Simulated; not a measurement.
# As2CaZn2, a composed functional: a self-consistent calculation at fixed positions

Program: an electronic-structure code (development build), plane waves with its own PAW datasets. The cell is strained, with displaced atoms. It was generated, and needn't be a real material.

## Input

Lengths are in Å, energies in eV and positions fractional. Keys for the starting density, mixing and convergence are left out.

```yaml
crystal:
  lattice:
    - [4.148694, -0.00938, 0.005878]
    - [-2.08247, 3.54825, 0.021422]
    - [0.009901, 0.047379, 6.921871]
  atoms:
    - { symbol: As, position: [0.355031, 0.701706, 0.242726] }
    - { symbol: As, position: [0.651122, 0.298236, 0.732318] }
    - { symbol: Ca, position: [0.022079, 0.029034, 0.998834] }
    - { symbol: Zn, position: [0.319457, 0.668784, 0.630946] }
    - { symbol: Zn, position: [0.679637, 0.329116, 0.365589] }
kpoints:
  mp_grid: { grid: [5, 5, 3], shift: [0.5, 0.0, 0.5] }
magnetization:
  spin_polarized: false
scf:
  occupations: { method: fermi_dirac, width: 0.0339 }
  lower_state_search: "off"
hamiltonian:
  pseudopotentials: { kind: paw }
  xc: { exchange: { rpw86: 0.14, b88: 0.86 }, correlation: lda }
basis:
  ecutwfc: 420
```

## Result

- Free energy: -18390.0768 eV per cell, -3678.0154 eV per atom (its zero depends on the PAW datasets)
- Energy extrapolated to zero smearing: -18390.0768 eV per cell
- Valence electrons: 64
- k-points at the start of the run: 38
- Spin: not polarised

Electrons near each atom are the smooth valence density's integral over a sphere (radii in Å: As 1.40, Ca 1.40, Zn 1.40). The spheres may overlap, only waves up to 11 Å⁻¹ are summed, and the values aren't ionic charges.

| Atom | Electrons |
|---|---|
| As 1 | 14.37 |
| As 2 | 14.40 |
| Ca 3 | 8.51 |
| Zn 4 | 11.38 |
| Zn 5 | 11.36 |

Long-wave Fourier components of the smooth valence density, as its integral over the cell times exp(-iG·r), in electrons:

| h k l | d, Å | Re | Im |
|---|---|---|---|
| 0 0 1 | 6.921 | -7.10 | -0.19 |
| 1 -1 0 | 3.587 | -17.7 | 0.59 |
| 1 0 0 | 3.573 | -15.0 | -0.66 |
| 0 1 0 | 3.543 | -9.29 | -1.22 |
| 0 0 2 | 3.461 | -17.3 | -3.41 |
| 1 -1 -1 | 3.191 | 6.60 | 1.61 |
| 1 0 1 | 3.187 | 6.01 | -1.54 |
| 1 -1 1 | 3.179 | 19.7 | 1.31 |
| 0 1 1 | 3.172 | 20.4 | 0.47 |
| 1 0 -1 | 3.163 | 16.3 | -2.49 |
| 0 1 -1 | 3.137 | 2.82 | 0.37 |
| 1 0 2 | 2.498 | 3.06 | 0.66 |
| 1 -1 -2 | 2.496 | 4.53 | -1.55 |
| 0 1 2 | 2.493 | 22.7 | 0.26 |

This state isn't known to be the ground state.
